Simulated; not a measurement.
# YbGe2Ir2, a composed functional: a self-consistent calculation at fixed positions

Program: an electronic-structure code (development build), plane waves with its own PAW datasets. The cell is a known structure type with other elements put in, at an estimated volume. It was generated, and needn't be a real material.

## Input

Lengths are in Å, energies in eV and positions fractional. Keys for the starting density, mixing and convergence are left out.

```yaml
crystal:
  lattice:
    - [0.0, 4.242754, 0.0]
    - [4.242754, 0.0, 0.0]
    - [2.121377, 2.121377, -4.95224]
  atoms:
    - { symbol: Yb, position: [0.0, 0.0, 0.0] }
    - { symbol: Ge, position: [0.375, 0.375, 0.25] }
    - { symbol: Ge, position: [0.625, 0.625, 0.75] }
    - { symbol: Ir, position: [0.75, 0.25, 0.5] }
    - { symbol: Ir, position: [0.25, 0.75, 0.5] }
kpoints:
  mp_grid: { grid: [3, 3, 2], shift: [0, 0, 0] }
magnetization:
  spin_polarized: false
scf:
  occupations: { method: fermi_dirac, width: 0.0108 }
hamiltonian:
  pseudopotentials: { kind: paw }
  xc:
    exchange: pbe
    correlation: pbe
    exx: [{ coeff: 0.195, omega: 0.974 }, { coeff: 0.045 }]
basis:
  ecutwfc: 420
```

## Result

The hybrid ran on the mesh above. Its free energy and density were then corrected to a 5×5×4 mesh, by adding the change that a PBE run showed between the two meshes.

- Free energy: -46260.2563 eV per cell, -9252.0513 eV per atom (its zero depends on the PAW datasets)
- Valence electrons: 86
- k-points at the start of the run: 8
- Spin: not polarised

Electrons near each atom are the smooth valence density's integral over a sphere (radii in Å: Yb 1.40, Ge 1.40, Ir 1.40). The spheres may overlap, only waves up to 11 Å⁻¹ are summed, and the values aren't ionic charges.

| Atom | Electrons |
|---|---|
| Yb 1 | 22.05 |
| Ge 2 | 13.55 |
| Ge 3 | 13.55 |
| Ir 4 | 16.19 |
| Ir 5 | 16.19 |

Long-wave Fourier components of the smooth valence density, as its integral over the cell times exp(-iG·r), in electrons:

| h k l | d, Å | Re | Im |
|---|---|---|---|
| 0 0 1 | 4.952 | -7.26 | 0.00 |
| 0 1 0 | 3.900 | 3.25 | 0.00 |
| 0 1 1 | 3.900 | 3.25 | 0.00 |
| 1 0 0 | 3.900 | 3.25 | 0.00 |
| 1 0 1 | 3.900 | 3.25 | 0.00 |
| 1 1 1 | 3.000 | 15.8 | 0.00 |
| 1 -1 0 | 3.000 | 15.8 | 0.00 |
| 0 1 2 | 2.606 | 27.6 | 0.00 |
| 0 1 -1 | 2.606 | 27.6 | 0.00 |
| 1 0 2 | 2.606 | 27.6 | 0.00 |
| 1 0 -1 | 2.606 | 27.6 | 0.00 |
| 1 1 0 | 2.566 | 31.6 | 0.00 |
| 1 1 2 | 2.566 | 31.6 | 0.00 |
| 1 -1 1 | 2.566 | 31.6 | 0.00 |

This state isn't known to be the ground state.
